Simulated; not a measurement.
# Nd3Pt3Mg3, PBE: a self-consistent calculation at fixed positions

Program: an electronic-structure code (development build), plane waves with its own PAW datasets. The cell is a known structure type with other elements put in, at an estimated volume. It was generated, and needn't be a real material.

## Input

Lengths are in Å, energies in eV and positions fractional. Keys for the starting density, mixing and convergence are left out.

```yaml
crystal:
  lattice:
    - [3.78067509, 6.54831957, 0.0]
    - [-3.78067509, 6.54831957, 0.0]
    - [0.0, 0.0, 4.16540054]
  atoms:
    - { symbol: Nd, position: [0.4124, 0.5876, 0.0] }
    - { symbol: Nd, position: [0.5876, 0.0, 0.0] }
    - { symbol: Nd, position: [0.0, 0.4124, 0.0] }
    - { symbol: Pt, position: [0.0, 0.0, 0.0] }
    - { symbol: Mg, position: [0.7571, 0.2429, 0.5] }
    - { symbol: Mg, position: [0.2429, 0.0, 0.5] }
    - { symbol: Mg, position: [0.0, 0.7571, 0.5] }
    - { symbol: Pt, position: [0.3333, 0.3334, 0.5] }
    - { symbol: Pt, position: [0.6667, 0.6666, 0.5] }
kpoints:
  mp_grid: { grid: [3, 3, 4], shift: [0.0, 0.0, 0.5] }
magnetization:
  spin_polarized: false
scf:
  occupations: { method: fermi_dirac, width: 0.0178 }
hamiltonian:
  pseudopotentials: { kind: paw }
  xc: pbe
basis:
  ecutwfc: 420
```

## Result

- Free energy: -65335.6145 eV per cell, -7259.5127 eV per atom (its zero depends on the PAW datasets)
- Energy extrapolated to zero smearing: -65335.5738 eV per cell
- Valence electrons: 126
- k-points at the start of the run: 8
- Spin: not polarised

Electrons near each atom are the smooth valence density's integral over a sphere (radii in Å: Nd 1.40, Pt 1.40, Mg 1.40). The spheres may overlap, only waves up to 11 Å⁻¹ are summed, and the values aren't ionic charges.

| Atom | Electrons |
|---|---|
| Nd 1 | 11.52 |
| Nd 2 | 11.52 |
| Nd 3 | 11.52 |
| Pt 4 | 17.00 |
| Mg 5 | 9.05 |
| Mg 6 | 9.05 |
| Mg 7 | 9.05 |
| Pt 8 | 16.95 |
| Pt 9 | 16.95 |

Long-wave Fourier components of the smooth valence density, as its integral over the cell times exp(-iG·r), in electrons:

| h k l | d, Å | Re | Im |
|---|---|---|---|
| 0 1 0 | 6.548 | 1.72 | 0.00 |
| 1 0 0 | 6.548 | 1.73 | 0.00 |
| 1 1 0 | 6.548 | 1.73 | 0.00 |
| 0 0 1 | 4.165 | -10.9 | 0.00 |
| 1 2 0 | 3.781 | 21.5 | 1.26 |
| 1 -1 0 | 3.781 | 21.5 | 1.26 |
| 2 1 0 | 3.781 | 21.5 | -1.26 |
| 0 1 1 | 3.515 | 11.1 | 0.00 |
| 0 1 -1 | 3.515 | 11.1 | 0.00 |
| 1 0 1 | 3.515 | 11.1 | 0.00 |
| 1 0 -1 | 3.515 | 11.1 | 0.00 |
| 1 1 1 | 3.515 | 11.1 | 0.00 |
| 1 1 -1 | 3.515 | 11.1 | 0.00 |
| 0 2 0 | 3.274 | 6.53 | 0.00 |

This state isn't known to be the ground state.
